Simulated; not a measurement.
# Cu12Cd3Yb3, PBE: a self-consistent calculation at fixed positions

Program: an electronic-structure code (development build), plane waves with its own PAW datasets. The cell is a slab in vacuum. It was generated, and needn't be a real material.

## Input

Lengths are in Å, energies in eV and positions fractional. Keys for the starting density, mixing and convergence are left out.

```yaml
crystal:
  lattice:
    - [5.025234, 0.0, 0.0]
    - [0.32763, -6.992756, 0.0]
    - [0.0, 0.0, 19.286075]
  atoms:
    - { symbol: Cu, position: [0.119056, 0.247753, 0.098554] }
    - { symbol: Cu, position: [0.694009, 0.742798, 0.224278] }
    - { symbol: Cu, position: [0.17809, 0.21179, 0.354368] }
    - { symbol: Cu, position: [0.338128, 0.966784, 0.044037] }
    - { symbol: Cu, position: [0.90275, 0.493568, 0.148595] }
    - { symbol: Cu, position: [0.455661, 0.957288, 0.278987] }
    - { symbol: Cu, position: [0.618393, 0.237835, 0.083279] }
    - { symbol: Cu, position: [0.183045, 0.71399, 0.229271] }
    - { symbol: Cu, position: [0.706424, 0.217882, 0.34233] }
    - { symbol: Cu, position: [0.904426, 0.484672, 0.034382] }
    - { symbol: Cu, position: [0.436072, 0.996097, 0.163885] }
    - { symbol: Cu, position: [0.899625, 0.473167, 0.285338] }
    - { symbol: Cd, position: [0.42697, 0.630842, 0.094278] }
    - { symbol: Cd, position: [0.946543, 0.088049, 0.225649] }
    - { symbol: Cd, position: [0.508554, 0.556697, 0.339612] }
    - { symbol: Yb, position: [0.906685, 0.867269, 0.097728] }
    - { symbol: Yb, position: [0.370092, 0.350712, 0.225288] }
    - { symbol: Yb, position: [0.926667, 0.824791, 0.341926] }
kpoints:
  mp_grid: { grid: [4, 3, 1], shift: [0.5, 0.5, 0.0] }
magnetization:
  spin_polarized: false
scf:
  occupations: { method: fermi_dirac }
  lower_state_search: "off"
hamiltonian:
  pseudopotentials: { kind: paw }
  xc: pbe
basis:
  ecutwfc: 420
```

## Result

- Free energy: -145644.8604 eV per cell, -8091.3811 eV per atom (its zero depends on the PAW datasets)
- Energy extrapolated to zero smearing: -145644.6080 eV per cell
- Valence electrons: 360
- k-points at the start of the run: 6
- Spin: not polarised

Electrons near each atom are the smooth valence density's integral over a sphere (radii in Å: Cu 1.40, Cd 1.40, Yb 1.40). The spheres may overlap, only waves up to 11 Å⁻¹ are summed, and the values aren't ionic charges.

| Atom | Electrons |
|---|---|
| Cu 1 | 18.84 |
| Cu 2 | 19.10 |
| Cu 3 | 18.43 |
| Cu 4 | 18.56 |
| Cu 5 | 18.93 |
| Cu 6 | 18.97 |
| Cu 7 | 18.58 |
| Cu 8 | 18.85 |
| Cu 9 | 18.67 |
| Cu 10 | 18.53 |
| Cu 11 | 18.91 |
| Cu 12 | 18.99 |
| Cd 13 | 18.87 |
| Cd 14 | 18.93 |
| Cd 15 | 19.03 |
| Yb 16 | 22.21 |
| Yb 17 | 22.27 |
| Yb 18 | 22.24 |

Long-wave Fourier components of the smooth valence density, as its integral over the cell times exp(-iG·r), in electrons:

| h k l | d, Å | Re | Im |
|---|---|---|---|
| 0 0 1 | 19.286 | 84.3 | -270 |
| 0 0 2 | 9.643 | -90.4 | -59.9 |
| 0 1 0 | 6.993 | 1.52 | -3.84 |
| 0 1 1 | 6.574 | 1.66 | 1.01 |
| 0 1 -1 | 6.574 | -0.13 | 5.02 |
| 0 0 3 | 6.429 | 37.9 | -22.6 |
| 0 1 2 | 5.661 | 6.28 | -15.5 |
| 0 1 -2 | 5.661 | -7.72 | -7.74 |
| 1 0 0 | 5.020 | 9.60 | 9.48 |
| 1 0 1 | 4.858 | 11.1 | -10.0 |
| 1 0 -1 | 4.858 | -4.73 | -1.96 |
| 0 0 4 | 4.822 | -23.3 | -87.7 |
| 0 1 3 | 4.733 | -25.6 | -14.3 |
| 0 1 -3 | 4.733 | 15.2 | -7.31 |

This state isn't known to be the ground state.
